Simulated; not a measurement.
# PtCoP6, a composed functional: a self-consistent calculation at fixed positions

Program: an electronic-structure code (development build), plane waves with its own PAW datasets. The cell is a known structure type with other elements put in, at an estimated volume. It was generated, and needn't be a real material.

## Input

Lengths are in Å, energies in eV and positions fractional. Keys for the starting density, mixing and convergence are left out.

```yaml
crystal:
  lattice:
    - [5.598446, 0.0, 0.0]
    - [-2.799223, 4.848399, 0.0]
    - [0.0, -3.232263, 5.154298]
  atoms:
    - { symbol: Pt, position: [0.0, 0.0, 0.0] }
    - { symbol: Co, position: [0.5, 0.0, 0.5] }
    - { symbol: P, position: [0.236, 0.876, 0.751] }
    - { symbol: P, position: [0.875, 0.111, 0.751] }
    - { symbol: P, position: [0.64, 0.515, 0.751] }
    - { symbol: P, position: [0.764, 0.124, 0.249] }
    - { symbol: P, position: [0.125, 0.889, 0.249] }
    - { symbol: P, position: [0.36, 0.485, 0.249] }
kpoints:
  mp_grid: { grid: [4, 5, 4], shift: [0.0, 0.0, 0.0] }
magnetization:
  spin_polarized: false
scf:
  occupations: { method: tetrahedron }
  lower_state_search: "off"
hamiltonian:
  pseudopotentials: { kind: paw }
  xc:
    exchange: { pbe: { weight: 1.0, kappa: 0.847, mu: 0.2784 } }
    correlation: pbesol
basis:
  ecutwfc: 420
```

## Result

- Free energy: -22387.2065 eV per cell, -2798.4008 eV per atom (its zero depends on the PAW datasets)
- Valence electrons: 65
- k-points at the start of the run: 42
- Spin: not polarised

Electrons near each atom are the smooth valence density's integral over a sphere (radii in Å: Pt 1.40, Co 1.39, P 1.39). The spheres may overlap, only waves up to 11 Å⁻¹ are summed, and the values aren't ionic charges.

| Atom | Electrons |
|---|---|
| Pt 1 | 18.66 |
| Co 2 | 17.60 |
| P 3 | 4.78 |
| P 4 | 4.78 |
| P 5 | 4.78 |
| P 6 | 4.78 |
| P 7 | 4.78 |
| P 8 | 4.78 |

Long-wave Fourier components of the smooth valence density, as its integral over the cell times exp(-iG·r), in electrons:

| h k l | d, Å | Re | Im |
|---|---|---|---|
| 0 0 1 | 5.154 | -0.24 | 0.00 |
| 1 0 0 | 4.626 | 0.38 | 0.00 |
| 1 -1 0 | 4.626 | 0.38 | 0.00 |
| 0 1 -1 | 4.626 | 0.39 | 0.00 |
| 0 1 0 | 4.107 | 30.4 | 0.00 |
| 1 0 -1 | 4.107 | 30.4 | 0.00 |
| 1 -1 1 | 4.107 | 30.4 | 0.00 |
| 1 0 1 | 3.023 | 22.0 | 0.00 |
| 1 -1 -1 | 3.023 | 22.0 | 0.00 |
| 0 1 -2 | 3.023 | 22.0 | 0.00 |
| 1 1 -1 | 2.799 | 18.3 | 0.00 |
| 1 -2 1 | 2.799 | 18.3 | 0.00 |
| 2 -1 0 | 2.799 | 18.3 | 0.00 |
| 0 1 1 | 2.607 | -2.64 | 0.00 |

This state isn't known to be the ground state.
